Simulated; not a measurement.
# KPdO3, PBEsol: a self-consistent calculation at fixed positions

Program: an electronic-structure code (development build), plane waves with its own PAW datasets. The cell is a known structure type with other elements put in, at an estimated volume. It was generated, and needn't be a real material.

## Input

Lengths are in Å, energies in eV and positions fractional. Keys for the starting density, mixing and convergence are left out.

```yaml
crystal:
  lattice:
    - [3.775702, 0.0, 0.0]
    - [0.0, 3.775702, 0.0]
    - [0.0, 0.0, 3.775702]
  atoms:
    - { symbol: K, position: [0.5, 0.5, 0.5] }
    - { symbol: Pd, position: [0.0, 0.0, 0.0] }
    - { symbol: O, position: [0.5, 0.0, 0.0] }
    - { symbol: O, position: [0.0, 0.5, 0.0] }
    - { symbol: O, position: [0.0, 0.0, 0.5] }
kpoints:
  mp_grid: { grid: [5, 5, 5], shift: [0.5, 0.5, 0.5] }
magnetization:
  spin_polarized: false
scf:
  occupations: { method: cold, width: 0.1044 }
  lower_state_search: "off"
hamiltonian:
  pseudopotentials: { kind: paw }
  xc: pbesol
basis:
  ecutwfc: 420
```

## Result

- Free energy: -10099.2772 eV per cell, -2019.8554 eV per atom (its zero depends on the PAW datasets)
- Energy extrapolated to zero smearing: -10099.2720 eV per cell
- Valence electrons: 45
- k-points at the start of the run: 10
- Spin: not polarised

Electrons near each atom are the smooth valence density's integral over a sphere (radii in Å: K 1.40, Pd 1.40, O 0.95). The spheres may overlap, only waves up to 11 Å⁻¹ are summed, and the values aren't ionic charges.

| Atom | Electrons |
|---|---|
| K 1 | 8.02 |
| Pd 2 | 18.67 |
| O 3 | 5.71 |
| O 4 | 5.71 |
| O 5 | 5.71 |

Long-wave Fourier components of the smooth valence density, as its integral over the cell times exp(-iG·r), in electrons:

| h k l | d, Å | Re | Im |
|---|---|---|---|
| 0 0 1 | 3.776 | 12.0 | 0.00 |
| 0 1 0 | 3.776 | 12.0 | 0.00 |
| 1 0 0 | 3.776 | 12.0 | 0.00 |
| 0 1 1 | 2.670 | 10.6 | 0.00 |
| 0 1 -1 | 2.670 | 10.6 | 0.00 |
| 1 0 1 | 2.670 | 10.6 | 0.00 |
| 1 0 -1 | 2.670 | 10.6 | 0.00 |
| 1 1 0 | 2.670 | 10.6 | 0.00 |
| 1 -1 0 | 2.670 | 10.6 | 0.00 |
| 1 1 1 | 2.180 | -5.15 | 0.00 |
| 1 1 -1 | 2.180 | -5.15 | 0.00 |
| 1 -1 1 | 2.180 | -5.15 | 0.00 |
| 1 -1 -1 | 2.180 | -5.15 | 0.00 |
| 0 0 2 | 1.888 | 17.5 | 0.00 |

This state isn't known to be the ground state.
